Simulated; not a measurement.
# K2Nd2, PBE +U: a self-consistent calculation at fixed positions

Program: an electronic-structure code (development build), plane waves with its own PAW datasets. The cell is a known structure type with other elements put in, at an estimated volume. It was generated, and needn't be a real material.

## Input

Lengths are in Å, energies in eV and positions fractional. Keys for the starting density, mixing and convergence are left out.

```yaml
crystal:
  lattice:
    - [3.05908398, 6.11816796, 3.05908398]
    - [3.05908398, 0.0, 3.05908398]
    - [-3.05908398, 0.0, 3.05908398]
  atoms:
    - { symbol: K, position: [0.0, 0.0, 0.0] }
    - { symbol: K, position: [0.5, 0.0, 0.5] }
    - { symbol: Nd, position: [0.0, 0.5, 0.5], spin: 3.0 }
    - { symbol: Nd, position: [0.5, 0.5, 0.0], spin: -3.0 }
kpoints:
  mp_grid: { grid: [3, 5, 4], shift: [0.0, 0.0, 0.0] }
magnetization:
  spin_polarized: true
scf:
  occupations: { method: fermi_dirac }
hamiltonian:
  pseudopotentials: { kind: paw }
  xc: pbe
  hubbard:
    projectors: all-electron-ortho-atomic
    sites: [{ species: Nd, l: f, u: 2.86, j: 0.63 }]
basis:
  ecutwfc: 420
```

## Result

- Free energy: -17732.9075 eV per cell, -4433.2269 eV per atom (its zero depends on the PAW datasets)
- Energy extrapolated to zero smearing: -17732.8130 eV per cell
- Valence electrons: 46
- k-points at the start of the run: 31 (the crystal's symmetry wasn't imposed)
- Spin: collinear
- Total spin moment of the cell: about 0.0 μB

Electrons near each atom are the smooth valence density's integral over a sphere (radii in Å: K 1.40, Nd 1.40). The spheres may overlap, only waves up to 11 Å⁻¹ are summed, and the values aren't ionic charges. The spin moments are the program's own, from other spheres that don't overlap.

| Atom | Electrons | Spin moment, μB |
|---|---|---|
| K 1 | 8.10 | 0.04 |
| K 2 | 8.10 | -0.04 |
| Nd 3 | 11.73 | 3.75 |
| Nd 4 | 11.73 | -3.75 |

Long-wave Fourier components of the smooth valence density, as its integral over the cell times exp(-iG·r), in electrons:

| h k l | d, Å | Re | Im |
|---|---|---|---|
| 0 1 0 | 3.532 | -4.54 | 0.00 |
| 1 0 1 | 3.532 | -4.53 | 0.00 |
| 1 0 -1 | 3.532 | -4.53 | 0.00 |
| 2 1 0 | 3.532 | -4.54 | 0.00 |
| 1 1 1 | 3.059 | 23.4 | 0.00 |
| 1 1 -1 | 3.059 | 23.4 | 0.00 |
| 2 0 0 | 3.059 | 23.4 | 0.00 |
| 3 1 1 | 2.163 | 14.9 | 0.00 |
| 3 1 -1 | 2.163 | 14.9 | 0.00 |
| 0 0 2 | 2.163 | 14.9 | 0.00 |
| 1 -1 1 | 2.163 | 14.9 | 0.00 |
| 1 -1 -1 | 2.163 | 14.9 | 0.00 |
| 2 2 0 | 2.163 | 14.9 | 0.00 |
| 1 2 0 | 2.039 | 0.02 | 0.00 |

This state isn't known to be the ground state. An open f shell has many self-consistent states, and a run often ends in a higher one.
